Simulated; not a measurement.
# F6KVLi2, PBEsol: a self-consistent calculation at fixed positions

Program: an electronic-structure code (development build), plane waves with its own PAW datasets. The cell is a known structure type with other elements put in, at an estimated volume. It was generated, and needn't be a real material.

## Input

Lengths are in Å, energies in eV and positions fractional. Keys for the starting density, mixing and convergence are left out.

```yaml
crystal:
  lattice:
    - [0.0, 4.03178, 4.03178]
    - [4.03178, 0.0, 4.03178]
    - [4.03178, 4.03178, 0.0]
  atoms:
    - { symbol: F, position: [0.785, 0.215, 0.215] }
    - { symbol: F, position: [0.215, 0.785, 0.215] }
    - { symbol: F, position: [0.215, 0.785, 0.785] }
    - { symbol: F, position: [0.785, 0.215, 0.785] }
    - { symbol: F, position: [0.215, 0.215, 0.785] }
    - { symbol: F, position: [0.785, 0.785, 0.215] }
    - { symbol: K, position: [0.5, 0.5, 0.5] }
    - { symbol: V, position: [0.0, 0.0, 0.0] }
    - { symbol: Li, position: [0.25, 0.25, 0.25] }
    - { symbol: Li, position: [0.75, 0.75, 0.75] }
kpoints:
  mp_grid: { grid: [4, 4, 4], shift: [0.0, 0.0, 0.0] }
magnetization:
  spin_polarized: false
scf:
  occupations: { method: fermi_dirac }
  lower_state_search: "off"
hamiltonian:
  pseudopotentials: { kind: paw }
  xc: pbesol
basis:
  ecutwfc: 420
```

## Result

- Free energy: -9615.5650 eV per cell, -961.5565 eV per atom (its zero depends on the PAW datasets)
- Energy extrapolated to zero smearing: -9615.4033 eV per cell
- Valence electrons: 70
- k-points at the start of the run: 8
- Spin: not polarised

Electrons near each atom are the smooth valence density's integral over a sphere (radii in Å: F 0.96, K 1.40, V 1.40, Li 1.40). The spheres may overlap, only waves up to 11 Å⁻¹ are summed, and the values aren't ionic charges.

| Atom | Electrons |
|---|---|
| F 1 | 6.80 |
| F 2 | 6.80 |
| F 3 | 6.80 |
| F 4 | 6.80 |
| F 5 | 6.80 |
| F 6 | 6.80 |
| K 7 | 8.18 |
| V 8 | 16.14 |
| Li 9 | 2.15 |
| Li 10 | 2.15 |

Long-wave Fourier components of the smooth valence density, as its integral over the cell times exp(-iG·r), in electrons:

| h k l | d, Å | Re | Im |
|---|---|---|---|
| 0 0 1 | 4.655 | 11.9 | 0.00 |
| 0 1 0 | 4.655 | 11.9 | 0.00 |
| 1 0 0 | 4.655 | 11.9 | 0.00 |
| 1 1 1 | 4.655 | 11.9 | 0.00 |
| 0 1 1 | 4.032 | 25.7 | 0.00 |
| 1 0 1 | 4.032 | 25.7 | 0.00 |
| 1 1 0 | 4.032 | 25.7 | 0.00 |
| 0 1 -1 | 2.851 | 7.59 | 0.00 |
| 1 0 -1 | 2.851 | 7.59 | 0.00 |
| 1 1 2 | 2.851 | 7.59 | 0.00 |
| 1 2 1 | 2.851 | 7.59 | 0.00 |
| 1 -1 0 | 2.851 | 7.59 | 0.00 |
| 2 1 1 | 2.851 | 7.59 | 0.00 |
| 0 1 2 | 2.431 | 1.28 | 0.00 |

This state isn't known to be the ground state.
